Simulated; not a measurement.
# SrSn2Cu2, ωPBEh: a self-consistent calculation at fixed positions

Program: an electronic-structure code (development build), plane waves with its own PAW datasets. The cell is a known structure type with other elements put in, then strained and with its atoms displaced. It was generated, and needn't be a real material.

## Input

Lengths are in Å, energies in eV and positions fractional. Keys for the starting density, mixing and convergence are left out.

```yaml
crystal:
  lattice:
    - [0.00164, 4.436087, 0.001394]
    - [4.4386, 0.00164, -1.4e-05]
    - [2.220138, 2.217113, -5.571446]
  atoms:
    - { symbol: Sr, position: [0.982001, 0.022662, 0.986392] }
    - { symbol: Sn, position: [0.304981, 0.306055, 0.311045] }
    - { symbol: Sn, position: [0.66336, 0.689709, 0.730786] }
    - { symbol: Cu, position: [0.775511, 0.294373, 0.487112] }
    - { symbol: Cu, position: [0.231287, 0.720385, 0.516406] }
kpoints:
  mp_grid: { grid: [3, 3, 2], shift: [0, 0, 0] }
magnetization:
  spin_polarized: false
scf:
  occupations: { method: fermi_dirac, width: 0.0664 }
hamiltonian:
  pseudopotentials: { kind: paw }
  xc: wpbeh
basis:
  ecutwfc: 420
```

## Result

The hybrid ran on the mesh above. Its free energy and density were then corrected to a 5×5×3 mesh, by adding the change that a PBE run showed between the two meshes.

- Free energy: -28846.0306 eV per cell, -5769.2061 eV per atom (its zero depends on the PAW datasets)
- Valence electrons: 76
- k-points at the start of the run: 10
- Spin: not polarised

Electrons near each atom are the smooth valence density's integral over a sphere (radii in Å: Sr 1.40, Sn 1.40, Cu 1.40). The spheres may overlap, only waves up to 11 Å⁻¹ are summed, and the values aren't ionic charges.

| Atom | Electrons |
|---|---|
| Sr 1 | 8.01 |
| Sn 2 | 12.54 |
| Sn 3 | 12.42 |
| Cu 4 | 18.83 |
| Cu 5 | 18.77 |

Long-wave Fourier components of the smooth valence density, as its integral over the cell times exp(-iG·r), in electrons:

| h k l | d, Å | Re | Im |
|---|---|---|---|
| 0 0 1 | 5.572 | -33.0 | 1.81 |
| 0 1 1 | 4.124 | -5.75 | 1.35 |
| 0 1 0 | 4.124 | -8.67 | -0.64 |
| 1 0 0 | 4.122 | 2.01 | -0.26 |
| 1 0 1 | 4.121 | -11.1 | 1.80 |
| 1 1 1 | 3.139 | -9.00 | 2.26 |
| 1 -1 0 | 3.136 | -8.28 | 1.94 |
| 1 0 -1 | 2.849 | 12.6 | 3.70 |
| 0 1 2 | 2.849 | 14.4 | -2.71 |
| 0 1 -1 | 2.849 | 28.6 | 0.94 |
| 1 0 2 | 2.847 | 15.3 | -0.79 |
| 0 0 2 | 2.786 | 18.8 | 3.60 |
| 1 1 0 | 2.735 | 19.8 | -3.06 |
| 1 1 2 | 2.734 | 35.1 | -2.48 |

This state isn't known to be the ground state.
